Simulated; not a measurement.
# HoS2Rb, PBE: a self-consistent calculation at fixed positions

Program: an electronic-structure code (development build), plane waves with its own PAW datasets. The cell is a slab in vacuum. It was generated, and needn't be a real material.

## Input

Lengths are in Å, energies in eV and positions fractional. Keys for the starting density, mixing and convergence are left out.

```yaml
crystal:
  lattice:
    - [6.97776, 0.0, 0.0]
    - [-2.183926, -7.852206, 0.0]
    - [0.0, 0.0, 12.846842]
  atoms:
    - { symbol: Ho, position: [0.737973, 0.492723, 0.076343] }
    - { symbol: S, position: [0.459279, 0.694434, 0.077479] }
    - { symbol: S, position: [0.016426, 0.304989, 0.086728] }
    - { symbol: Rb, position: [0.262369, 0.995403, 0.086325] }
kpoints:
  mp_grid: { grid: [3, 3, 1], shift: [0.5, 0.5, 0.0] }
magnetization:
  spin_polarized: false
scf:
  occupations: { method: fermi_dirac }
  lower_state_search: "off"
hamiltonian:
  pseudopotentials: { kind: paw }
  xc: pbe
basis:
  ecutwfc: 420
```

## Result

- Free energy: -16389.2403 eV per cell, -4097.3101 eV per atom (its zero depends on the PAW datasets)
- Energy extrapolated to zero smearing: -16388.8292 eV per cell
- Valence electrons: 42
- k-points at the start of the run: 5
- Spin: not polarised

Electrons near each atom are the smooth valence density's integral over a sphere (radii in Å: Ho 1.40, S 1.32, Rb 1.40). The spheres may overlap, only waves up to 11 Å⁻¹ are summed, and the values aren't ionic charges.

| Atom | Electrons |
|---|---|
| Ho 1 | 18.81 |
| S 2 | 5.09 |
| S 3 | 5.08 |
| Rb 4 | 7.44 |

Long-wave Fourier components of the smooth valence density, as its integral over the cell times exp(-iG·r), in electrons:

| h k l | d, Å | Re | Im |
|---|---|---|---|
| 0 0 1 | 12.847 | 35.4 | -19.5 |
| 0 1 0 | 7.852 | -15.3 | -0.65 |
| 1 0 0 | 6.723 | -1.80 | 9.25 |
| 0 1 1 | 6.700 | -13.9 | 6.19 |
| 0 1 -1 | 6.700 | -12.8 | -7.03 |
| 0 0 2 | 6.423 | 19.4 | -30.5 |
| 1 0 1 | 5.956 | 2.16 | 8.98 |
| 1 0 -1 | 5.956 | -5.55 | 7.84 |
| 1 -1 0 | 5.956 | -1.00 | -14.0 |
| 1 -1 1 | 5.403 | -7.31 | -11.9 |
| 1 -1 -1 | 5.403 | 5.78 | -13.0 |
| 0 1 2 | 4.972 | -9.25 | 11.2 |
| 0 1 -2 | 4.972 | -7.75 | -11.1 |
| 1 0 2 | 4.644 | 5.72 | 7.07 |

This state isn't known to be the ground state.
